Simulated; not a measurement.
# F16Mn8, a composed functional: a self-consistent calculation at fixed positions

Program: an electronic-structure code (development build), plane waves with its own PAW datasets. The cell is strained, with displaced atoms. It was generated, and needn't be a real material.

## Input

Lengths are in Å, energies in eV and positions fractional. Keys for the starting density, mixing and convergence are left out.

```yaml
crystal:
  lattice:
    - [5.183551, 0.137776, -5.220753]
    - [0.042614, 5.248437, -0.092736]
    - [5.393651, -0.052548, 5.425496]
  atoms:
    - { symbol: F, position: [0.29911, 0.216216, 0.928008], spin: 0.0 }
    - { symbol: F, position: [0.767699, 0.217451, 0.399646], spin: 0.0 }
    - { symbol: F, position: [0.391084, 0.828935, 0.767071], spin: 0.0 }
    - { symbol: F, position: [0.88237, 0.7927, 0.31107], spin: 0.0 }
    - { symbol: F, position: [0.093983, 0.800793, 0.717109], spin: 0.0 }
    - { symbol: F, position: [0.616634, 0.758828, 0.219097], spin: 0.0 }
    - { symbol: F, position: [0.249007, 0.159877, 0.607708], spin: 0.0 }
    - { symbol: F, position: [0.705129, 0.222101, 0.101977], spin: 0.0 }
    - { symbol: Mn, position: [0.030509, 0.995955, 0.013488], spin: 4.5 }
    - { symbol: Mn, position: [0.495439, 0.016135, 0.543921], spin: 4.5 }
    - { symbol: Mn, position: [0.000643, 0.018854, 0.479695], spin: 4.5 }
    - { symbol: Mn, position: [0.490195, 0.950286, 0.976843], spin: 4.5 }
    - { symbol: Mn, position: [0.275054, 0.515134, 0.760464], spin: 4.5 }
    - { symbol: Mn, position: [0.74284, 0.493622, 0.252104], spin: 4.5 }
    - { symbol: Mn, position: [0.233708, 0.499235, 0.232152], spin: 4.5 }
    - { symbol: Mn, position: [0.734747, 0.552907, 0.752651], spin: 4.5 }
    - { symbol: F, position: [0.006096, 0.302933, 0.309433], spin: 0.0 }
    - { symbol: F, position: [0.510607, 0.280395, 0.812846], spin: 0.0 }
    - { symbol: F, position: [0.286543, 0.726261, 0.016256], spin: 0.0 }
    - { symbol: F, position: [0.801253, 0.740348, 0.518879], spin: 0.0 }
    - { symbol: F, position: [0.197057, 0.690194, 0.51724], spin: 0.0 }
    - { symbol: F, position: [0.704556, 0.74644, 0.969181], spin: 0.0 }
    - { symbol: F, position: [0.462425, 0.36209, 0.191638], spin: 0.0 }
    - { symbol: F, position: [0.988495, 0.306593, 0.761506], spin: 0.0 }
kpoints:
  mp_grid: { grid: [3, 4, 3], shift: [0.0, 0.0, 0.5] }
magnetization:
  spin_polarized: true
scf:
  occupations: { method: gaussian, width: 0.1294 }
hamiltonian:
  pseudopotentials: { kind: paw }
  xc: { exchange: r2scan, correlation: pbe }
basis:
  ecutwfc: 500
```

## Result

- Free energy: -44187.9317 eV per cell, -1841.1638 eV per atom (its zero depends on the PAW datasets)
- Energy extrapolated to zero smearing: -44187.9105 eV per cell
- Valence electrons: 232
- k-points at the start of the run: 19
- Spin: collinear

Electrons near each atom are the smooth valence density's integral over a sphere (radii in Å: F 0.96, Mn 1.40). The spheres may overlap, only waves up to 11 Å⁻¹ are summed, and the values aren't ionic charges. The spin moments are the program's own, from other spheres that don't overlap.

| Atom | Electrons | Spin moment, μB |
|---|---|---|
| F 1 | 6.84 | 0.04 |
| F 2 | 6.84 | -0.01 |
| F 3 | 6.90 | 0.05 |
| F 4 | 6.86 | 0.03 |
| F 5 | 6.81 | 0.00 |
| F 6 | 6.91 | -0.04 |
| F 7 | 6.78 | 0.04 |
| F 8 | 6.80 | -0.03 |
| Mn 9 | 13.38 | 4.46 |
| Mn 10 | 13.67 | 4.09 |
| Mn 11 | 14.28 | 4.04 |
| Mn 12 | 14.88 | 3.90 |
| Mn 13 | 14.52 | -3.92 |
| Mn 14 | 15.78 | -3.28 |
| Mn 15 | 14.21 | 3.82 |
| Mn 16 | 13.91 | 4.01 |
| F 17 | 6.81 | 0.05 |
| F 18 | 6.79 | 0.04 |
| F 19 | 6.82 | 0.07 |
| F 20 | 6.79 | 0.04 |
| F 21 | 6.77 | 0.03 |
| F 22 | 6.84 | 0.09 |
| F 23 | 6.81 | 0.07 |
| F 24 | 6.71 | 0.04 |

Long-wave Fourier components of the smooth valence density, as its integral over the cell times exp(-iG·r), in electrons:

| h k l | d, Å | Re | Im |
|---|---|---|---|
| 0 0 1 | 7.650 | 4.79 | 5.06 |
| 1 0 0 | 7.353 | -4.55 | -3.68 |
| 1 0 -1 | 5.317 | -49.7 | 4.23 |
| 1 0 1 | 5.285 | 2.95 | -17.4 |
| 0 1 0 | 5.245 | 0.70 | 8.13 |
| 0 1 -1 | 4.353 | 3.12 | -8.11 |
| 1 1 0 | 4.347 | -0.88 | -4.40 |
| 0 1 1 | 4.299 | -11.4 | 11.0 |
| 1 -1 0 | 4.198 | 6.22 | -2.33 |
| 0 0 2 | 3.825 | -11.3 | 1.04 |
| 1 1 -1 | 3.803 | -5.37 | 4.58 |
| 1 1 1 | 3.755 | 8.37 | -14.4 |
| 1 -1 1 | 3.691 | 12.1 | -2.48 |
| 2 0 0 | 3.677 | -13.9 | -0.81 |

This state isn't known to be the ground state.
